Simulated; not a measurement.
# Sr2F2Zn2As2, PBE: a self-consistent calculation at fixed positions

Program: an electronic-structure code (development build), plane waves with its own PAW datasets. The cell is a known structure type with other elements put in, then strained and with its atoms displaced. It was generated, and needn't be a real material.

## Input

Lengths are in Å, energies in eV and positions fractional. Keys for the starting density, mixing and convergence are left out.

```yaml
crystal:
  lattice:
    - [4.189988, 0.144193, 0.164194]
    - [0.144193, 4.172678, -0.065077]
    - [0.367009, -0.145462, 9.063206]
  atoms:
    - { symbol: Sr, position: [0.247108, 0.288386, 0.320346] }
    - { symbol: Sr, position: [0.802874, 0.771432, 0.650056] }
    - { symbol: F, position: [0.262038, 0.716396, 0.486814] }
    - { symbol: F, position: [0.795807, 0.260255, 0.474782] }
    - { symbol: Zn, position: [0.27189, 0.738989, 0.997001] }
    - { symbol: Zn, position: [0.772551, 0.292382, 0.009336] }
    - { symbol: As, position: [0.729559, 0.775622, 0.153605] }
    - { symbol: As, position: [0.299923, 0.191302, 0.864142] }
kpoints:
  mp_grid: { grid: [4, 4, 2], shift: [0.5, 0.5, 0.5] }
magnetization:
  spin_polarized: false
scf:
  occupations: { method: gaussian, width: 0.0379 }
  lower_state_search: "off"
hamiltonian:
  pseudopotentials: { kind: paw }
  xc: pbe
basis:
  ecutwfc: 420
```

## Result

- Free energy: -25063.9995 eV per cell, -3132.9999 eV per atom (its zero depends on the PAW datasets)
- Energy extrapolated to zero smearing: -25063.9995 eV per cell
- Valence electrons: 88
- k-points at the start of the run: 16
- Spin: not polarised

Electrons near each atom are the smooth valence density's integral over a sphere (radii in Å: Sr 1.40, F 0.96, Zn 1.40, As 1.40). The spheres may overlap, only waves up to 11 Å⁻¹ are summed, and the values aren't ionic charges.

| Atom | Electrons |
|---|---|
| Sr 1 | 8.09 |
| Sr 2 | 8.00 |
| F 3 | 6.72 |
| F 4 | 6.71 |
| Zn 5 | 11.54 |
| Zn 6 | 11.49 |
| As 7 | 14.30 |
| As 8 | 14.33 |

Long-wave Fourier components of the smooth valence density, as its integral over the cell times exp(-iG·r), in electrons:

| h k l | d, Å | Re | Im |
|---|---|---|---|
| 0 0 1 | 9.038 | 17.7 | -3.97 |
| 0 0 2 | 4.519 | 19.9 | 1.80 |
| 1 0 0 | 4.172 | -1.80 | -0.13 |
| 0 1 0 | 4.163 | 0.67 | 0.94 |
| 1 0 1 | 3.911 | 3.52 | -1.54 |
| 0 1 -1 | 3.834 | -4.09 | -5.07 |
| 0 1 1 | 3.731 | 9.09 | 2.68 |
| 1 0 -1 | 3.676 | -14.6 | -0.75 |
| 1 0 2 | 3.198 | 30.1 | -4.23 |
| 0 1 -2 | 3.118 | -31.8 | -0.90 |
| 1 1 0 | 3.057 | -2.29 | -2.19 |
| 0 0 3 | 3.013 | -2.91 | 0.74 |
| 0 1 2 | 3.009 | 21.3 | 0.25 |
| 1 0 -2 | 2.948 | -25.3 | 1.88 |

This state isn't known to be the ground state.
